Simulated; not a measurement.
# Au2Pd4, PBE: a self-consistent calculation at fixed positions

Program: an electronic-structure code (development build), plane waves with its own PAW datasets. The cell is a known structure type with other elements put in, at an estimated volume. It was generated, and needn't be a real material.

## Input

Lengths are in Å, energies in eV and positions fractional. Keys for the starting density, mixing and convergence are left out.

```yaml
crystal:
  lattice:
    - [1.481096, 2.565331, 0.0]
    - [-1.481096, 2.565331, 0.0]
    - [0.0, 0.0, 11.754491]
  atoms:
    - { symbol: Au, position: [0.3333, 0.3334, 0.25] }
    - { symbol: Au, position: [0.6666, 0.6667, 0.75] }
    - { symbol: Pd, position: [0.3333, 0.3334, 0.625] }
    - { symbol: Pd, position: [0.6666, 0.6667, 0.125] }
    - { symbol: Pd, position: [0.3333, 0.3334, 0.875] }
    - { symbol: Pd, position: [0.6667, 0.6667, 0.375] }
kpoints:
  mp_grid: { grid: [7, 7, 2], shift: [0.0, 0.0, 0.0] }
magnetization:
  spin_polarized: false
scf:
  occupations: { method: cold, width: 0.2345 }
  lower_state_search: "off"
hamiltonian:
  pseudopotentials: { kind: paw }
  xc: pbe
basis:
  ecutwfc: 420
```

## Result

- Free energy: -54174.9848 eV per cell, -9029.1641 eV per atom (its zero depends on the PAW datasets)
- Energy extrapolated to zero smearing: -54174.9870 eV per cell
- Valence electrons: 110
- k-points at the start of the run: 50
- Spin: not polarised

Electrons near each atom are the smooth valence density's integral over a sphere (radii in Å: Au 1.40, Pd 1.40). The spheres may overlap, only waves up to 11 Å⁻¹ are summed, and the values aren't ionic charges.

| Atom | Electrons |
|---|---|
| Au 1 | 19.40 |
| Au 2 | 19.40 |
| Pd 3 | 18.08 |
| Pd 4 | 18.08 |
| Pd 5 | 18.08 |
| Pd 6 | 18.08 |

Long-wave Fourier components of the smooth valence density, as its integral over the cell times exp(-iG·r), in electrons:

| h k l | d, Å | Re | Im |
|---|---|---|---|
| 0 0 2 | 5.877 | -33.0 | 0.00 |
| 0 0 4 | 2.939 | -22.9 | 0.00 |
| 0 1 0 | 2.565 | -30.2 | 0.01 |
| 1 0 0 | 2.565 | -30.2 | -0.01 |
| 1 1 0 | 2.565 | -30.2 | 0.00 |
| 0 1 1 | 2.506 | 7.44 | 0.00 |
| 0 1 -1 | 2.506 | -7.44 | 0.00 |
| 1 0 1 | 2.506 | 7.43 | 0.00 |
| 1 0 -1 | 2.506 | -7.44 | 0.00 |
| 1 1 1 | 2.506 | -7.43 | 0.00 |
| 1 1 -1 | 2.506 | 7.44 | -0.01 |
| 0 1 2 | 2.351 | 9.04 | 0.00 |
| 0 1 -2 | 2.351 | 9.04 | 0.00 |
| 1 0 2 | 2.351 | 9.04 | 0.01 |

This state isn't known to be the ground state.
